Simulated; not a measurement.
# F11Hf2VNa, a composed functional: a self-consistent calculation at fixed positions

Program: an electronic-structure code (development build), plane waves with its own PAW datasets. The cell is a slab in vacuum. It was generated, and needn't be a real material.

## Input

Lengths are in Å, energies in eV and positions fractional. Keys for the starting density, mixing and convergence are left out.

```yaml
crystal:
  lattice:
    - [5.670094, 0.0, 0.0]
    - [1.640456, -5.43061, 0.0]
    - [0.0, 0.0, 23.4306574]
  atoms:
    - { symbol: F, position: [0.316786, 0.321462, 0.39834228] }
    - { symbol: F, position: [0.885781, 0.874602, 0.45888672] }
    - { symbol: Hf, position: [0.513747, 0.513319, 0.36277258] }
    - { symbol: Hf, position: [0.680263, 0.683274, 0.49888874] }
    - { symbol: V, position: [0.296052, 0.279824, 0.57535235] }
    - { symbol: F, position: [0.793413, 0.792097, 0.57661849] }
    - { symbol: F, position: [0.162316, 0.576399, 0.63722742] }
    - { symbol: F, position: [0.999282, 0.405327, 0.52165538] }
    - { symbol: F, position: [0.403994, 0.000429, 0.52153658] }
    - { symbol: F, position: [0.571158, 0.155182, 0.63420381] }
    - { symbol: F, position: [0.779089, 0.433342, 0.43228773] }
    - { symbol: F, position: [0.427003, 0.764939, 0.42980638] }
    - { symbol: Na, position: [0.099709, 0.105542, 0.43229961] }
    - { symbol: F, position: [0.496724, 0.479398, 0.537488] }
    - { symbol: F, position: [0.093197, 0.09573, 0.6212514] }
kpoints:
  mp_grid: { grid: [4, 4, 1], shift: [0.0, 0.0, 0.0] }
magnetization:
  spin_polarized: false
scf:
  occupations: { method: fermi_dirac, width: 0.0807 }
  lower_state_search: "off"
hamiltonian:
  pseudopotentials: { kind: paw }
  xc: { exchange: r2scan, correlation: pbesol }
efield:
  axis: 3
  dipole_correction: true
  amplitude: -0.025
basis:
  ecutwfc: 500
```

## Result

- Free energy: -44833.3697 eV per cell, -2988.8913 eV per atom (its zero depends on the PAW datasets)
- Energy extrapolated to zero smearing: -44833.2502 eV per cell
- Valence electrons: 151
- k-points at the start of the run: 10
- Spin: not polarised

Electrons near each atom are the smooth valence density's integral over a sphere (radii in Å: F 0.96, Hf 1.40, V 1.40, Na 1.40). The spheres may overlap, only waves up to 11 Å⁻¹ are summed, and the values aren't ionic charges.

| Atom | Electrons |
|---|---|
| F 1 | 6.77 |
| F 2 | 6.78 |
| Hf 3 | 23.80 |
| Hf 4 | 24.24 |
| V 5 | 11.91 |
| F 6 | 6.69 |
| F 7 | 6.52 |
| F 8 | 6.78 |
| F 9 | 6.80 |
| F 10 | 6.54 |
| F 11 | 6.82 |
| F 12 | 6.82 |
| Na 13 | 8.46 |
| F 14 | 6.81 |
| F 15 | 6.55 |

Long-wave Fourier components of the smooth valence density, as its integral over the cell times exp(-iG·r), in electrons:

| h k l | d, Å | Re | Im |
|---|---|---|---|
| 0 0 1 | 23.431 | -128 | -7.04 |
| 0 0 2 | 11.715 | 72.7 | 8.73 |
| 0 0 3 | 7.810 | -16.4 | -4.54 |
| 0 0 4 | 5.858 | -14.2 | -1.63 |
| 0 1 0 | 5.431 | -30.7 | 5.25 |
| 1 0 0 | 5.428 | -30.9 | 5.28 |
| 0 1 1 | 5.290 | 28.7 | 9.60 |
| 0 1 -1 | 5.290 | 17.3 | -25.2 |
| 1 0 1 | 5.288 | 28.7 | 8.31 |
| 1 0 -1 | 5.288 | 17.8 | -24.6 |
| 0 1 2 | 4.927 | -14.3 | -7.26 |
| 0 1 -2 | 4.927 | 2.73 | 35.9 |
| 1 0 2 | 4.925 | -13.8 | -4.50 |
| 1 0 -2 | 4.925 | 1.86 | 34.9 |

This state isn't known to be the ground state.
